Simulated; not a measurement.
# NaCl2, r2SCAN: a self-consistent calculation at fixed positions

Program: an electronic-structure code (development build), plane waves with its own PAW datasets. The cell is a crystal's, with a point defect. It was generated, and needn't be a real material.

## Input

Lengths are in Å, energies in eV and positions fractional. Keys for the starting density, mixing and convergence are left out.

```yaml
crystal:
  lattice:
    - [-2.915263, 0.005867, 2.907843]
    - [2.855616, 0.056588, 2.848197]
    - [0.050721, 5.757547, 0.062455]
  atoms:
    - { symbol: Na, position: [0.004871, 0.937141, 0.006886] }
    - { symbol: Cl, position: [0.995835, 0.925247, 0.530518] }
    - { symbol: Cl, position: [0.542226, 0.532375, 0.001783] }
kpoints:
  mp_grid: { grid: [5, 5, 3], shift: [0.0, 0.0, 0.0] }
magnetization:
  spin_polarized: false
scf:
  occupations: { method: gaussian, width: 0.0101 }
  lower_state_search: "off"
hamiltonian:
  pseudopotentials: { kind: paw }
  xc: r2scan
basis:
  ecutwfc: 500
```

## Result

- Free energy: -3658.2911 eV per cell, -1219.4304 eV per atom (its zero depends on the PAW datasets)
- Energy extrapolated to zero smearing: -3658.2904 eV per cell
- Valence electrons: 23
- k-points at the start of the run: 38
- Spin: not polarised

Electrons near each atom are the smooth valence density's integral over a sphere (radii in Å: Na 1.40, Cl 1.28). The spheres may overlap, only waves up to 11 Å⁻¹ are summed, and the values aren't ionic charges.

| Atom | Electrons |
|---|---|
| Na 1 | 8.26 |
| Cl 2 | 5.96 |
| Cl 3 | 6.11 |

Long-wave Fourier components of the smooth valence density, as its integral over the cell times exp(-iG·r), in electrons:

| h k l | d, Å | Re | Im |
|---|---|---|---|
| 0 0 1 | 5.756 | 8.07 | 0.72 |
| 1 0 0 | 4.117 | 7.44 | 1.21 |
| 0 1 0 | 4.032 | 6.27 | 5.99 |
| 1 0 1 | 3.353 | -0.87 | 1.28 |
| 0 1 1 | 3.347 | -1.21 | 2.22 |
| 1 0 -1 | 3.344 | -0.85 | 0.25 |
| 0 1 -1 | 3.260 | -0.67 | 1.33 |
| 1 -1 0 | 2.885 | 12.2 | -4.30 |
| 0 0 2 | 2.878 | 12.8 | -1.83 |
| 1 1 0 | 2.877 | 11.9 | 2.42 |
| 1 -1 -1 | 2.598 | 5.91 | -1.81 |
| 1 1 1 | 2.596 | 5.73 | -0.08 |
| 1 -1 1 | 2.561 | 6.08 | -1.44 |
| 1 1 -1 | 2.551 | 6.00 | -0.39 |

This state isn't known to be the ground state.
